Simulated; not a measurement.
# Au4Fe4O12, PBE: a self-consistent calculation at fixed positions

Program: an electronic-structure code (development build), plane waves with its own PAW datasets. The cell is a known structure type with other elements put in, at an estimated volume. It was generated, and needn't be a real material.

## Input

Lengths are in Å, energies in eV and positions fractional. Keys for the starting density, mixing and convergence are left out.

```yaml
crystal:
  lattice:
    - [0.0, 6.01460503, 4.3204164]
    - [-2.60440264, 4.51095628, 0.0]
    - [5.20880528, 3.00730753, -4.3204164]
  atoms:
    - { symbol: Au, position: [0.0, 0.0, 0.0] }
    - { symbol: Au, position: [0.5, 0.0, 0.5] }
    - { symbol: Au, position: [0.0, 0.0, 0.5] }
    - { symbol: Au, position: [0.5, 0.0, 0.0] }
    - { symbol: Fe, position: [0.44168, 0.55832, 0.77916] }
    - { symbol: Fe, position: [0.94168, 0.55832, 0.27916] }
    - { symbol: Fe, position: [0.44168, 0.55832, 0.27916] }
    - { symbol: Fe, position: [0.94168, 0.55832, 0.77916] }
    - { symbol: O, position: [0.12928, 0.66452, 0.27091] }
    - { symbol: O, position: [0.62928, 0.66452, 0.77091] }
    - { symbol: O, position: [0.39683, 0.54182, 0.53846] }
    - { symbol: O, position: [0.89683, 0.54182, 0.03846] }
    - { symbol: O, position: [0.19063, 0.07692, 0.33226] }
    - { symbol: O, position: [0.69063, 0.07692, 0.83226] }
    - { symbol: O, position: [0.39683, 0.66452, 0.03846] }
    - { symbol: O, position: [0.89683, 0.66452, 0.53846] }
    - { symbol: O, position: [0.19063, 0.54182, 0.83226] }
    - { symbol: O, position: [0.69063, 0.54182, 0.33226] }
    - { symbol: O, position: [0.12928, 0.07692, 0.77091] }
    - { symbol: O, position: [0.62928, 0.07692, 0.27091] }
kpoints:
  mp_grid: { grid: [4, 5, 3], shift: [0.5, 0.0, 0.0] }
magnetization:
  spin_polarized: true
scf:
  occupations: { method: cold, width: 0.1129 }
hamiltonian:
  pseudopotentials: { kind: paw }
  xc: pbe
basis:
  ecutwfc: 420
```

## Result

- Free energy: -77302.8795 eV per cell, -3865.1440 eV per atom (its zero depends on the PAW datasets)
- Energy extrapolated to zero smearing: -77302.8784 eV per cell
- Valence electrons: 212
- k-points at the start of the run: 30
- Spin: collinear

Electrons near each atom are the smooth valence density's integral over a sphere (radii in Å: Au 1.40, Fe 1.40, O 0.95). The spheres may overlap, only waves up to 11 Å⁻¹ are summed, and the values aren't ionic charges. The spin moments are the program's own, from other spheres that don't overlap.

| Atom | Electrons | Spin moment, μB |
|---|---|---|
| Au 1 | 17.86 | -0.02 |
| Au 2 | 17.86 | -0.02 |
| Au 3 | 17.86 | -0.02 |
| Au 4 | 17.86 | -0.02 |
| Fe 5 | 17.17 | 1.73 |
| Fe 6 | 17.17 | 1.73 |
| Fe 7 | 17.17 | 1.72 |
| Fe 8 | 17.17 | 1.72 |
| O 9 | 5.67 | 0.05 |
| O 10 | 5.67 | 0.05 |
| O 11 | 5.67 | 0.05 |
| O 12 | 5.67 | 0.05 |
| O 13 | 5.67 | 0.05 |
| O 14 | 5.67 | 0.05 |
| O 15 | 5.67 | 0.05 |
| O 16 | 5.67 | 0.05 |
| O 17 | 5.67 | 0.05 |
| O 18 | 5.67 | 0.05 |
| O 19 | 5.67 | 0.05 |
| O 20 | 5.67 | 0.05 |

Long-wave Fourier components of the smooth valence density, as its integral over the cell times exp(-iG·r), in electrons:

| h k l | d, Å | Re | Im |
|---|---|---|---|
| 0 0 2 | 3.702 | -3.88 | 30.6 |
| 2 1 0 | 3.702 | -3.88 | -30.6 |
| 0 1 0 | 3.702 | -3.88 | 30.6 |
| 0 1 2 | 2.632 | 64.0 | -16.3 |
| 2 1 -2 | 2.632 | 64.0 | 16.3 |
| 2 0 0 | 2.632 | 64.0 | 16.3 |
| 0 1 -2 | 2.604 | 64.4 | 0.00 |
| 2 1 2 | 2.604 | 64.3 | 0.00 |
| 2 2 0 | 2.604 | 64.3 | 0.00 |
| 1 1 3 | 2.231 | -15.3 | -12.3 |
| 1 1 -3 | 2.231 | 15.3 | -12.3 |
| 3 2 -1 | 2.231 | -15.3 | 12.3 |
| 1 2 1 | 2.231 | 15.3 | 12.3 |
| 3 1 1 | 2.231 | 15.3 | -12.3 |

A later search on this cell and these settings reached a state 2.7 meV per atom lower, so the state above isn't the ground state.
